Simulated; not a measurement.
# Ir4Nb4, r2SCAN: a self-consistent calculation at fixed positions

Program: an electronic-structure code (development build), plane waves with its own PAW datasets. The cell is strained, with displaced atoms. It was generated, and needn't be a real material.

## Input

Lengths are in Å, energies in eV and positions fractional. Keys for the starting density, mixing and convergence are left out.

```yaml
crystal:
  lattice:
    - [4.086281, -0.041048, -0.008289]
    - [-0.048987, 4.104067, 3.926369]
    - [0.033108, -4.105718, 3.928092]
  atoms:
    - { symbol: Ir, position: [0.514241, 0.71876, 0.259615] }
    - { symbol: Ir, position: [0.436936, 0.198059, 0.725104] }
    - { symbol: Ir, position: [0.005311, 0.016398, 0.005469] }
    - { symbol: Ir, position: [0.013064, 0.524616, 0.542596] }
    - { symbol: Nb, position: [0.979599, 0.5319, 0.000396] }
    - { symbol: Nb, position: [0.964018, 0.027243, 0.497534] }
    - { symbol: Nb, position: [0.510357, 0.265471, 0.264516] }
    - { symbol: Nb, position: [0.544283, 0.740209, 0.752727] }
kpoints:
  mp_grid: { grid: [5, 3, 3], shift: [0.5, 0.5, 0.0] }
magnetization:
  spin_polarized: false
scf:
  occupations: { method: fermi_dirac, width: 0.1065 }
  lower_state_search: "off"
hamiltonian:
  pseudopotentials: { kind: paw }
  xc: r2scan
basis:
  ecutwfc: 500
```

## Result

- Free energy: -66052.1909 eV per cell, -8256.5239 eV per atom (its zero depends on the PAW datasets)
- Energy extrapolated to zero smearing: -66052.0642 eV per cell
- Valence electrons: 120
- k-points at the start of the run: 23
- Spin: not polarised

Electrons near each atom are the smooth valence density's integral over a sphere (radii in Å: Ir 1.40, Nb 1.40). The spheres may overlap, only waves up to 11 Å⁻¹ are summed, and the values aren't ionic charges.

| Atom | Electrons |
|---|---|
| Ir 1 | 16.16 |
| Ir 2 | 16.25 |
| Ir 3 | 16.09 |
| Ir 4 | 16.22 |
| Nb 5 | 11.53 |
| Nb 6 | 11.58 |
| Nb 7 | 11.46 |
| Nb 8 | 11.60 |

Long-wave Fourier components of the smooth valence density, as the integral over the cell of the density times exp(-iG·r), in electrons:

| h k l | d, Å | Re | Im |
|---|---|---|---|
| 0 0 1 | 5.676 | -3.42 | 3.05 |
| 0 1 0 | 5.674 | 0.30 | 1.59 |
| 0 1 -1 | 4.104 | 0.80 | -0.69 |
| 1 0 0 | 4.086 | 1.06 | 1.04 |
| 0 1 1 | 3.927 | 12.3 | 5.04 |
| 1 -1 0 | 3.342 | 6.50 | -0.39 |
| 1 0 1 | 3.333 | 7.20 | 3.92 |
| 1 0 -1 | 3.299 | -0.45 | -3.16 |
| 1 1 0 | 3.289 | -6.25 | -0.57 |
| 1 -1 1 | 2.925 | 13.0 | -4.78 |
| 1 1 -1 | 2.867 | 11.0 | 8.06 |
| 0 0 2 | 2.838 | -0.70 | -5.83 |
| 1 -1 -1 | 2.837 | 0.11 | 1.47 |
| 0 2 0 | 2.837 | 1.30 | -18.5 |

This state isn't known to be the ground state.
